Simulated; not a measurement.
# Sn2Ca4, PBEsol: a self-consistent calculation at fixed positions

Program: an electronic-structure code (development build), plane waves with its own PAW datasets. The cell is a known structure type with other elements put in, at an estimated volume. It was generated, and needn't be a real material.

## Input

Lengths are in Å, energies in eV and positions fractional. Keys for the starting density, mixing and convergence are left out.

```yaml
crystal:
  lattice:
    - [2.814551, 4.874943, 0.0]
    - [-2.814551, 4.874943, 0.0]
    - [0.0, 0.0, 7.329996]
  atoms:
    - { symbol: Sn, position: [0.3333, 0.3334, 0.276] }
    - { symbol: Sn, position: [0.6666, 0.6667, 0.776] }
    - { symbol: Ca, position: [0.0, 0.0, 0.028] }
    - { symbol: Ca, position: [0.0, 0.0, 0.528] }
    - { symbol: Ca, position: [0.3333, 0.3334, 0.796] }
    - { symbol: Ca, position: [0.6666, 0.6667, 0.296] }
kpoints:
  mp_grid: { grid: [4, 4, 3], shift: [0.0, 0.0, 0.5] }
magnetization:
  spin_polarized: false
scf:
  occupations: { method: fermi_dirac }
  lower_state_search: "off"
hamiltonian:
  pseudopotentials: { kind: paw }
  xc: pbesol
basis:
  ecutwfc: 420
```

## Result

- Free energy: -19078.1925 eV per cell, -3179.6988 eV per atom (its zero depends on the PAW datasets)
- Energy extrapolated to zero smearing: -19078.1683 eV per cell
- Valence electrons: 68
- k-points at the start of the run: 17
- Spin: not polarised

Electrons near each atom are the smooth valence density's integral over a sphere (radii in Å: Sn 1.40, Ca 1.40). The spheres may overlap, only waves up to 11 Å⁻¹ are summed, and the values aren't ionic charges.

| Atom | Electrons |
|---|---|
| Sn 1 | 12.23 |
| Sn 2 | 12.23 |
| Ca 3 | 8.34 |
| Ca 4 | 8.34 |
| Ca 5 | 8.39 |
| Ca 6 | 8.39 |

Long-wave Fourier components of the smooth valence density, as its integral over the cell times exp(-iG·r), in electrons:

| h k l | d, Å | Re | Im |
|---|---|---|---|
| 0 1 0 | 4.875 | -3.70 | 0.01 |
| 1 0 0 | 4.875 | -3.70 | -0.01 |
| 1 1 0 | 4.875 | -3.69 | 0.00 |
| 0 1 1 | 4.059 | -6.06 | -0.51 |
| 0 1 -1 | 4.059 | 6.06 | -0.52 |
| 1 0 1 | 4.059 | -6.06 | -0.52 |
| 1 0 -1 | 4.059 | 6.06 | -0.51 |
| 1 1 1 | 4.059 | 6.06 | 0.51 |
| 1 1 -1 | 4.059 | -6.06 | 0.51 |
| 0 0 2 | 3.665 | -16.8 | 8.75 |
| 0 1 2 | 2.929 | 22.3 | -9.28 |
| 0 1 -2 | 2.929 | 22.3 | 9.27 |
| 1 0 2 | 2.929 | 22.3 | -9.27 |
| 1 0 -2 | 2.929 | 22.3 | 9.28 |

This state isn't known to be the ground state.
